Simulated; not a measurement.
# CoSe4SnCu2, PBE +U: a self-consistent calculation at fixed positions

Program: an electronic-structure code (development build), plane waves with its own PAW datasets. The cell matches entry 1533615 of the Crystallography Open Database, at 1.008 times its volume per atom.

## Input

Lengths are in Å, energies in eV and positions fractional. Keys for the starting density, mixing and convergence are left out.

```yaml
crystal:
  lattice:
    - [0.0, 5.683548, 0.0]
    - [5.683548, 0.0, 0.0]
    - [2.841774, 2.841774, -5.673219]
  atoms:
    - { symbol: Co, position: [0.0, 0.0, 0.0] }
    - { symbol: Se, position: [0.3702, 0.3702, 0.7384] }
    - { symbol: Se, position: [0.6298, 0.1086, 0.2616] }
    - { symbol: Se, position: [0.8914, 0.8914, 0.7384] }
    - { symbol: Se, position: [0.1086, 0.6298, 0.2616] }
    - { symbol: Sn, position: [0.5, 0.5, 0.0] }
    - { symbol: Cu, position: [0.75, 0.25, 0.5] }
    - { symbol: Cu, position: [0.25, 0.75, 0.5] }
kpoints:
  mp_grid: { grid: [4, 4, 3], shift: [0.0, 0.0, 0.5] }
magnetization:
  spin_polarized: false
scf:
  occupations: { method: fermi_dirac, width: 0.0118 }
  lower_state_search: "off"
hamiltonian:
  pseudopotentials: { kind: paw }
  xc: pbe
  hubbard:
    projectors: all-electron-ortho-atomic
    sites:
      - { species: Co, l: d, u: 3.07, j: 0.68 }
      - { species: Cu, l: d, u: 3.95, j: 0.66 }
basis:
  ecutwfc: 420
```

## Result

- Free energy: -46275.6848 eV per cell, -5784.4606 eV per atom (its zero depends on the PAW datasets)
- Energy extrapolated to zero smearing: -46275.6828 eV per cell
- Valence electrons: 133
- k-points at the start of the run: 17
- Spin: not polarised

Electrons near each atom are the smooth valence density's integral over a sphere (radii in Å: Co 1.39, Se 1.40, Sn 1.40, Cu 1.40). The spheres may overlap, only waves up to 11 Å⁻¹ are summed, and the values aren't ionic charges.

| Atom | Electrons |
|---|---|
| Co 1 | 16.44 |
| Se 2 | 15.08 |
| Se 3 | 15.08 |
| Se 4 | 15.08 |
| Se 5 | 15.08 |
| Sn 6 | 12.23 |
| Cu 7 | 18.56 |
| Cu 8 | 18.56 |

Eigenvalues of the Hubbard occupation matrices (for one spin):

- Co 1 3d: 0.64 0.66 0.73 0.95 0.98
- Cu 7 3d: 0.97 0.98 0.98 0.99 0.99
- Cu 8 3d: 0.97 0.98 0.98 0.99 0.99

Long-wave Fourier components of the smooth valence density, as its integral over the cell times exp(-iG·r), in electrons:

| h k l | d, Å | Re | Im |
|---|---|---|---|
| 0 0 1 | 5.673 | -12.0 | 0.00 |
| 0 1 0 | 5.082 | 6.51 | 0.00 |
| 0 1 1 | 5.082 | 6.51 | 0.00 |
| 1 0 0 | 5.082 | 6.51 | 0.00 |
| 1 0 1 | 5.082 | 6.51 | 0.00 |
| 1 1 1 | 4.019 | -8.20 | 0.00 |
| 1 -1 0 | 4.019 | -8.18 | 0.00 |
| 1 1 0 | 3.279 | 52.1 | 45.6 |
| 1 1 2 | 3.279 | 52.1 | -45.6 |
| 1 -1 1 | 3.279 | 52.1 | 45.6 |
| 1 -1 -1 | 3.279 | 52.1 | -45.6 |
| 0 1 2 | 3.149 | 2.20 | -0.01 |
| 0 1 -1 | 3.149 | 2.20 | 0.01 |
| 1 0 2 | 3.149 | 2.20 | -0.01 |

This state isn't known to be the ground state.
